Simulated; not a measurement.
# In4O6S, revPBE: a self-consistent calculation at fixed positions

Program: an electronic-structure code (development build), plane waves with its own PAW datasets. The cell is a crystal's, with a point defect. It was generated, and needn't be a real material.

## Input

Lengths are in Å, energies in eV and positions fractional. Keys for the starting density, mixing and convergence are left out.

```yaml
crystal:
  lattice:
    - [2.8181, 4.88204, 0.001058]
    - [-2.819543, 4.882873, -0.000795]
    - [0.002114, -3.254837, 4.964868]
  atoms:
    - { symbol: In, position: [0.373541, 0.344853, 0.077925] }
    - { symbol: In, position: [0.150272, 0.143688, 0.412319] }
    - { symbol: In, position: [0.671563, 0.664207, 0.963045] }
    - { symbol: In, position: [0.85048, 0.848997, 0.535838] }
    - { symbol: O, position: [0.53477, 0.975974, 0.778323] }
    - { symbol: O, position: [0.23621, 0.560189, 0.73126] }
    - { symbol: O, position: [0.934008, 0.264102, 0.774032] }
    - { symbol: O, position: [0.437423, 0.050761, 0.225491] }
    - { symbol: O, position: [0.739238, 0.45456, 0.226397] }
    - { symbol: O, position: [0.069406, 0.748319, 0.250878] }
    - { symbol: S, position: [0.306632, 0.518621, 0.501244] }
kpoints:
  mp_grid: { grid: [4, 4, 4], shift: [0.0, 0.0, 0.5] }
magnetization:
  spin_polarized: false
scf:
  occupations: { method: fermi_dirac }
  lower_state_search: "off"
hamiltonian:
  pseudopotentials: { kind: paw }
  xc: revpbe
total_charge: -2
basis:
  ecutwfc: 420
```

## Result

- Free energy: -26694.9068 eV per cell, -2426.8097 eV per atom (its zero depends on the PAW datasets)
- Energy extrapolated to zero smearing: -26694.8490 eV per cell
- Valence electrons: 96
- k-points at the start of the run: 32
- Spin: not polarised

Electrons near each atom are the smooth valence density's integral over a sphere (radii in Å: In 1.40, O 0.95, S 1.32). The spheres may overlap, only waves up to 11 Å⁻¹ are summed, and the values aren't ionic charges.

| Atom | Electrons |
|---|---|
| In 1 | 12.01 |
| In 2 | 11.80 |
| In 3 | 11.93 |
| In 4 | 11.83 |
| O 5 | 5.72 |
| O 6 | 6.10 |
| O 7 | 5.68 |
| O 8 | 5.83 |
| O 9 | 5.75 |
| O 10 | 5.82 |
| S 11 | 7.35 |

Long-wave Fourier components of the smooth valence density, as its integral over the cell times exp(-iG·r), in electrons:

| h k l | d, Å | Re | Im |
|---|---|---|---|
| 0 0 1 | 4.965 | -1.43 | -5.55 |
| 1 0 0 | 4.640 | -1.80 | -3.25 |
| 1 1 -1 | 4.639 | -3.33 | -6.37 |
| 0 1 0 | 4.639 | -3.18 | 0.59 |
| 0 1 -1 | 4.085 | -7.75 | -1.54 |
| 1 1 0 | 4.083 | -13.6 | 4.16 |
| 1 0 -1 | 4.082 | -11.9 | 5.49 |
| 1 0 1 | 2.962 | -22.1 | 5.57 |
| 1 1 -2 | 2.961 | -22.5 | 5.65 |
| 0 1 1 | 2.960 | -16.5 | -1.89 |
| 1 2 -1 | 2.819 | 16.5 | 0.53 |
| 1 -1 0 | 2.819 | 14.9 | -1.37 |
| 2 1 -1 | 2.818 | 16.7 | -3.05 |
| 0 1 -2 | 2.544 | -2.03 | -0.73 |

This state isn't known to be the ground state.
